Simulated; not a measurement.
# Ru2Ce2Si2, r2SCAN: a self-consistent calculation at fixed positions

Program: an electronic-structure code (development build), plane waves with its own PAW datasets. The cell is strained, with displaced atoms. It was generated, and needn't be a real material.

## Input

Lengths are in Å, energies in eV and positions fractional. Keys for the starting density, mixing and convergence are left out.

```yaml
crystal:
  lattice:
    - [4.33794, 0.024629, 0.045363]
    - [0.024629, 4.271428, -0.082724]
    - [0.074513, -0.135883, 6.870038]
  atoms:
    - { symbol: Ru, position: [0.706259, 0.211966, 0.006909], spin: 2.0 }
    - { symbol: Ru, position: [0.262189, 0.72387, 0.99458], spin: 2.0 }
    - { symbol: Ce, position: [0.227947, 0.226242, 0.661805], spin: 1.0 }
    - { symbol: Ce, position: [0.72145, 0.752891, 0.325069], spin: 1.0 }
    - { symbol: Si, position: [0.243568, 0.262653, 0.164167], spin: 0.0 }
    - { symbol: Si, position: [0.780658, 0.748193, 0.839363], spin: 0.0 }
kpoints:
  mp_grid: { grid: [4, 4, 3], shift: [0.0, 0.5, 0.0] }
magnetization:
  spin_polarized: true
scf:
  occupations: { method: fermi_dirac }
hamiltonian:
  pseudopotentials: { kind: paw }
  xc: r2scan
basis:
  ecutwfc: 500
```

## Result

- Free energy: -26243.1504 eV per cell, -4373.8584 eV per atom (its zero depends on the PAW datasets)
- Energy extrapolated to zero smearing: -26243.0450 eV per cell
- Valence electrons: 64
- k-points at the start of the run: 24
- Spin: collinear
- Total spin moment of the cell: about 2.8 μB

Electrons near each atom are the smooth valence density's integral over a sphere (radii in Å: Ru 1.40, Ce 1.40, Si 1.40). The spheres may overlap, only waves up to 11 Å⁻¹ are summed, and the values aren't ionic charges. The spin moments are the program's own, from other spheres that don't overlap.

| Atom | Electrons | Spin moment, μB |
|---|---|---|
| Ru 1 | 15.48 | -0.03 |
| Ru 2 | 15.44 | -0.04 |
| Ce 3 | 9.31 | 1.09 |
| Ce 4 | 9.34 | 1.03 |
| Si 5 | 3.83 | -0.01 |
| Si 6 | 3.81 | -0.01 |

Long-wave Fourier components of the smooth valence density, as its integral over the cell times exp(-iG·r), in electrons:

| h k l | d, Å | Re | Im |
|---|---|---|---|
| 0 0 1 | 6.865 | 22.7 | -0.57 |
| 1 0 0 | 4.337 | -4.11 | -0.51 |
| 0 1 0 | 4.269 | 1.90 | 0.27 |
| 1 0 1 | 3.703 | 4.73 | 2.15 |
| 0 1 -1 | 3.691 | -6.52 | 0.02 |
| 1 0 -1 | 3.631 | -12.1 | -1.96 |
| 0 1 1 | 3.563 | 6.79 | 1.17 |
| 0 0 2 | 3.433 | 14.1 | -0.66 |
| 1 1 0 | 3.061 | 6.99 | 4.01 |
| 1 -1 0 | 3.024 | -7.93 | 2.75 |
| 1 -1 1 | 2.812 | -20.1 | 1.50 |
| 1 1 -1 | 2.809 | 19.4 | 6.10 |
| 1 1 1 | 2.782 | 20.2 | 6.51 |
| 0 1 -2 | 2.728 | 9.47 | 0.29 |

This state isn't known to be the ground state. An open f shell has many self-consistent states, and a run often ends in a higher one.
